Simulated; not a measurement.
# PrYO4, r2SCAN: a self-consistent calculation at fixed positions

Program: an electronic-structure code (development build), plane waves with its own PAW datasets. The cell is a known structure type with other elements put in, then strained and with its atoms displaced. It was generated, and needn't be a real material.

## Input

Lengths are in Å, energies in eV and positions fractional. Keys for the starting density, mixing and convergence are left out.

```yaml
crystal:
  lattice:
    - [2.764847, 3.174228, -0.076794]
    - [2.576946, -2.999005, -0.050024]
    - [0.133266, 0.026233, -5.879534]
  atoms:
    - { symbol: Pr, position: [0.993275, 0.006006, 0.001571] }
    - { symbol: "Y", position: [0.506395, 0.487456, 0.495344] }
    - { symbol: O, position: [0.504008, 0.000836, 0.746602] }
    - { symbol: O, position: [0.998608, 0.501337, 0.250694] }
    - { symbol: O, position: [0.490969, 0.995223, 0.244983] }
    - { symbol: O, position: [0.991654, 0.498158, 0.751765] }
kpoints:
  mp_grid: { grid: [4, 5, 3], shift: [0.0, 0.0, 0.5] }
magnetization:
  spin_polarized: false
scf:
  occupations: { method: fermi_dirac }
  lower_state_search: standard
hamiltonian:
  pseudopotentials: { kind: paw }
  xc: r2scan
basis:
  ecutwfc: 500
```

## Result

- Free energy: -13089.2600 eV per cell, -2181.5433 eV per atom (its zero depends on the PAW datasets)
- Energy extrapolated to zero smearing: -13089.1872 eV per cell
- Valence electrons: 48
- k-points at the start of the run: 31
- Spin: not polarised

Electrons near each atom are the smooth valence density's integral over a sphere (radii in Å: Pr 1.40, Y 1.40, O 0.95). The spheres may overlap, only waves up to 11 Å⁻¹ are summed, and the values aren't ionic charges.

| Atom | Electrons |
|---|---|
| Pr 1 | 10.15 |
| Y 2 | 8.61 |
| O 3 | 5.55 |
| O 4 | 5.56 |
| O 5 | 5.56 |
| O 6 | 5.55 |

Long-wave Fourier components of the smooth valence density, as its integral over the cell times exp(-iG·r), in electrons:

| h k l | d, Å | Re | Im |
|---|---|---|---|
| 0 0 1 | 5.875 | 1.48 | -0.35 |
| 1 0 0 | 4.163 | 0.83 | 0.78 |
| 0 1 0 | 3.912 | 0.80 | -0.70 |
| 1 0 1 | 3.463 | 12.0 | 0.12 |
| 1 0 -1 | 3.334 | 12.7 | -0.07 |
| 0 1 1 | 3.301 | 12.2 | 0.34 |
| 0 1 -1 | 3.212 | 11.3 | 0.10 |
| 1 -1 0 | 3.082 | -7.54 | -0.48 |
| 0 0 2 | 2.937 | -7.49 | -0.14 |
| 1 -1 1 | 2.736 | -0.09 | 0.78 |
| 1 -1 -1 | 2.722 | 0.12 | 1.10 |
| 1 1 0 | 2.665 | -7.51 | -0.31 |
| 1 1 1 | 2.470 | -0.42 | -0.32 |
| 1 0 2 | 2.447 | -0.16 | 0.41 |

This state isn't known to be the ground state.
